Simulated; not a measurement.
# K2GaAl2O7, LDA: a self-consistent calculation at fixed positions

Program: an electronic-structure code (development build), plane waves with its own PAW datasets. The cell is a crystal's, with a point defect. It was generated, and needn't be a real material.

## Input

Lengths are in Å, energies in eV and positions fractional. Keys for the starting density, mixing and convergence are left out.

```yaml
crystal:
  lattice:
    - [5.46222, -0.014362, -0.024228]
    - [-2.743548, 4.715032, 0.005621]
    - [-0.034605, -0.010709, 7.824295]
  atoms:
    - { symbol: K, position: [0.322251, 0.673989, 0.587571] }
    - { symbol: K, position: [0.660502, 0.324549, 0.411225] }
    - { symbol: Ga, position: [0.339368, 0.662111, 0.162476] }
    - { symbol: Al, position: [0.006127, 0.006279, 0.207556] }
    - { symbol: Al, position: [0.994218, 0.007989, 0.775131] }
    - { symbol: O, position: [0.176317, 0.835151, 0.286298] }
    - { symbol: O, position: [0.188642, 0.350464, 0.293158] }
    - { symbol: O, position: [0.655019, 0.817656, 0.28607] }
    - { symbol: O, position: [0.835713, 0.167986, 0.707079] }
    - { symbol: O, position: [0.338928, 0.171446, 0.715322] }
    - { symbol: O, position: [0.82669, 0.664526, 0.701969] }
    - { symbol: O, position: [0.003282, 0.999354, 0.994937] }
kpoints:
  mp_grid: { grid: [4, 4, 3], shift: [0.0, 0.0, 0.5] }
magnetization:
  spin_polarized: false
scf:
  occupations: { method: fermi_dirac, width: 0.0376 }
  lower_state_search: "off"
hamiltonian:
  pseudopotentials: { kind: paw }
  xc: lda
total_charge: 1
basis:
  ecutwfc: 420
```

## Result

- Free energy: -11612.6861 eV per cell, -967.7238 eV per atom (its zero depends on the PAW datasets)
- Energy extrapolated to zero smearing: -11612.6401 eV per cell
- Valence electrons: 78
- k-points at the start of the run: 26
- Spin: not polarised

Electrons near each atom are the smooth valence density's integral over a sphere (radii in Å: K 1.40, Ga 1.40, Al 1.40, O 0.95). The spheres may overlap, only waves up to 11 Å⁻¹ are summed, and the values aren't ionic charges.

| Atom | Electrons |
|---|---|
| K 1 | 7.84 |
| K 2 | 7.85 |
| Ga 3 | 13.02 |
| Al 4 | 4.88 |
| Al 5 | 5.58 |
| O 6 | 5.65 |
| O 7 | 5.68 |
| O 8 | 5.68 |
| O 9 | 5.49 |
| O 10 | 5.40 |
| O 11 | 5.39 |
| O 12 | 5.71 |

Long-wave Fourier components of the smooth valence density, as its integral over the cell times exp(-iG·r), in electrons:

| h k l | d, Å | Re | Im |
|---|---|---|---|
| 0 0 1 | 7.824 | -9.45 | -10.2 |
| 1 -1 0 | 4.736 | 1.49 | 9.23 |
| 1 0 0 | 4.714 | -0.27 | -9.97 |
| 0 1 0 | 4.708 | 0.66 | 9.28 |
| 1 -1 -1 | 4.063 | -2.75 | 0.86 |
| 1 0 -1 | 4.054 | 18.0 | -10.5 |
| 1 -1 1 | 4.040 | 18.7 | 8.51 |
| 0 1 -1 | 4.039 | -3.84 | -1.01 |
| 0 1 1 | 4.029 | 18.2 | 9.68 |
| 1 0 1 | 4.022 | -4.13 | 1.60 |
| 0 0 2 | 3.912 | -22.6 | -9.16 |
| 1 -1 -2 | 3.025 | -12.1 | -8.23 |
| 1 0 -2 | 3.024 | 11.0 | 0.78 |
| 0 1 -2 | 3.013 | -11.5 | -7.90 |

This state isn't known to be the ground state.
